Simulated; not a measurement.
# PbTiO3, a composed functional: a self-consistent calculation at fixed positions

Program: an electronic-structure code (development build), plane waves with its own PAW datasets. The cell is strained, with displaced atoms. It was generated, and needn't be a real material.

## Input

Lengths are in Å, energies in eV and positions fractional. Keys for the starting density, mixing and convergence are left out.

```yaml
crystal:
  lattice:
    - [3.906362, -0.041664, -0.013303]
    - [-0.043862, 4.199632, 0.013933]
    - [-0.012887, 0.012821, 3.779492]
  atoms:
    - { symbol: Pb, position: [0.988697, 0.955255, 0.98176] }
    - { symbol: Ti, position: [0.464655, 0.506599, 0.453023], spin: 1.0 }
    - { symbol: O, position: [0.519433, 0.505404, 0.977044] }
    - { symbol: O, position: [0.504036, 0.967954, 0.511494] }
    - { symbol: O, position: [0.961366, 0.469077, 0.5395] }
kpoints:
  mp_grid: { grid: [3, 3, 3], shift: [0, 0, 0] }
magnetization:
  spin_polarized: true
scf:
  occupations: { method: fermi_dirac }
hamiltonian:
  pseudopotentials: { kind: paw }
  xc:
    exchange: pbe
    correlation: pbe
    exx: { coeff: 0.163, omega: 0.271 }
basis:
  ecutwfc: 420
```

## Result

The hybrid ran on the mesh above. Its free energy and density were then corrected to a 5×4×5 mesh, by adding the change that a PBE run showed between the two meshes.

- Free energy: -16113.1991 eV per cell, -3222.6398 eV per atom (its zero depends on the PAW datasets)
- Valence electrons: 44
- k-points at the start of the run: 14
- Spin: collinear, with every site's spin moment under 0.01 μB

Electrons near each atom are the smooth valence density's integral over a sphere (radii in Å: Pb 1.40, Ti 1.40, O 0.95). The spheres may overlap, only waves up to 11 Å⁻¹ are summed, and the values aren't ionic charges.

| Atom | Electrons |
|---|---|
| Pb 1 | 11.79 |
| Ti 2 | 11.89 |
| O 3 | 5.78 |
| O 4 | 5.67 |
| O 5 | 5.71 |

Long-wave Fourier components of the smooth valence density, as the integral over the cell of the density times exp(-iG·r), in electrons:

| h k l | d, Å | Re | Im |
|---|---|---|---|
| 0 1 0 | 4.199 | -4.72 | 3.29 |
| 1 0 0 | 3.906 | -4.25 | 0.78 |
| 0 0 1 | 3.779 | -3.90 | 0.92 |
| 1 -1 0 | 2.890 | 9.35 | 0.73 |
| 1 1 0 | 2.830 | 9.35 | 0.30 |
| 0 1 1 | 2.818 | 8.72 | 3.09 |
| 0 1 -1 | 2.800 | 8.68 | 0.33 |
| 1 0 -1 | 2.725 | 9.65 | -1.48 |
| 1 0 1 | 2.707 | 8.01 | 3.97 |
| 1 -1 -1 | 2.307 | 10.1 | -1.88 |
| 1 -1 1 | 2.285 | 11.2 | -5.08 |
| 1 1 -1 | 2.266 | 9.28 | 3.99 |
| 1 1 1 | 2.265 | 10.4 | 0.82 |
| 0 2 0 | 2.099 | 18.3 | 4.36 |

This state isn't known to be the ground state. A hybrid can settle in a wrong state on a partly filled d or f shell, so these values are doubtful.
